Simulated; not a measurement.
# Ni2LaSi2, r2SCAN: a self-consistent calculation at fixed positions

Program: an electronic-structure code (development build), plane waves with its own PAW datasets. The cell is strained, with displaced atoms. It was generated, and needn't be a real material.

## Input

Lengths are in Å, energies in eV and positions fractional. Keys for the starting density, mixing and convergence are left out.

```yaml
crystal:
  lattice:
    - [0.001923, 4.111501, 0.002902]
    - [4.098286, 0.001923, -0.001713]
    - [2.052129, 2.053282, -4.858874]
  atoms:
    - { symbol: Ni, position: [0.777167, 0.208845, 0.445474] }
    - { symbol: Ni, position: [0.30237, 0.756352, 0.459015] }
    - { symbol: La, position: [0.027161, 0.977151, 0.996441] }
    - { symbol: Si, position: [0.395827, 0.370894, 0.237343] }
    - { symbol: Si, position: [0.696085, 0.570939, 0.759364] }
kpoints:
  mp_grid: { grid: [5, 5, 4], shift: [0.0, 0.0, 0.0] }
magnetization:
  spin_polarized: false
scf:
  occupations: { method: gaussian, width: 0.0321 }
  lower_state_search: "off"
hamiltonian:
  pseudopotentials: { kind: paw }
  xc: r2scan
basis:
  ecutwfc: 500
```

## Result

- Free energy: -19236.4707 eV per cell, -3847.2941 eV per atom (its zero depends on the PAW datasets)
- Energy extrapolated to zero smearing: -19236.4697 eV per cell
- Valence electrons: 55
- k-points at the start of the run: 51
- Spin: not polarised

Electrons near each atom are the smooth valence density's integral over a sphere (radii in Å: Ni 1.38, La 1.40, Si 1.40). The spheres may overlap, only waves up to 11 Å⁻¹ are summed, and the values aren't ionic charges.

| Atom | Electrons |
|---|---|
| Ni 1 | 17.84 |
| Ni 2 | 17.85 |
| La 3 | 8.31 |
| Si 4 | 3.84 |
| Si 5 | 3.52 |

Long-wave Fourier components of the smooth valence density, as its integral over the cell times exp(-iG·r), in electrons:

| h k l | d, Å | Re | Im |
|---|---|---|---|
| 0 0 1 | 4.859 | -23.1 | -9.35 |
| 1 0 0 | 3.788 | 1.17 | 0.26 |
| 1 0 1 | 3.785 | 6.21 | 0.22 |
| 0 1 1 | 3.777 | -2.04 | -1.82 |
| 0 1 0 | 3.775 | 7.08 | 0.74 |
| 1 1 1 | 2.904 | -19.9 | -4.37 |
| 1 -1 0 | 2.901 | -19.9 | 7.41 |
| 1 0 -1 | 2.546 | 4.44 | -1.31 |
| 1 0 2 | 2.543 | -0.52 | -1.91 |
| 0 1 2 | 2.542 | 8.01 | 4.49 |
| 0 1 -1 | 2.541 | 0.80 | 0.94 |
| 1 1 0 | 2.493 | 26.5 | -3.41 |
| 1 -1 -1 | 2.493 | 21.7 | -15.8 |
| 1 1 2 | 2.492 | 23.8 | 10.4 |

This state isn't known to be the ground state.
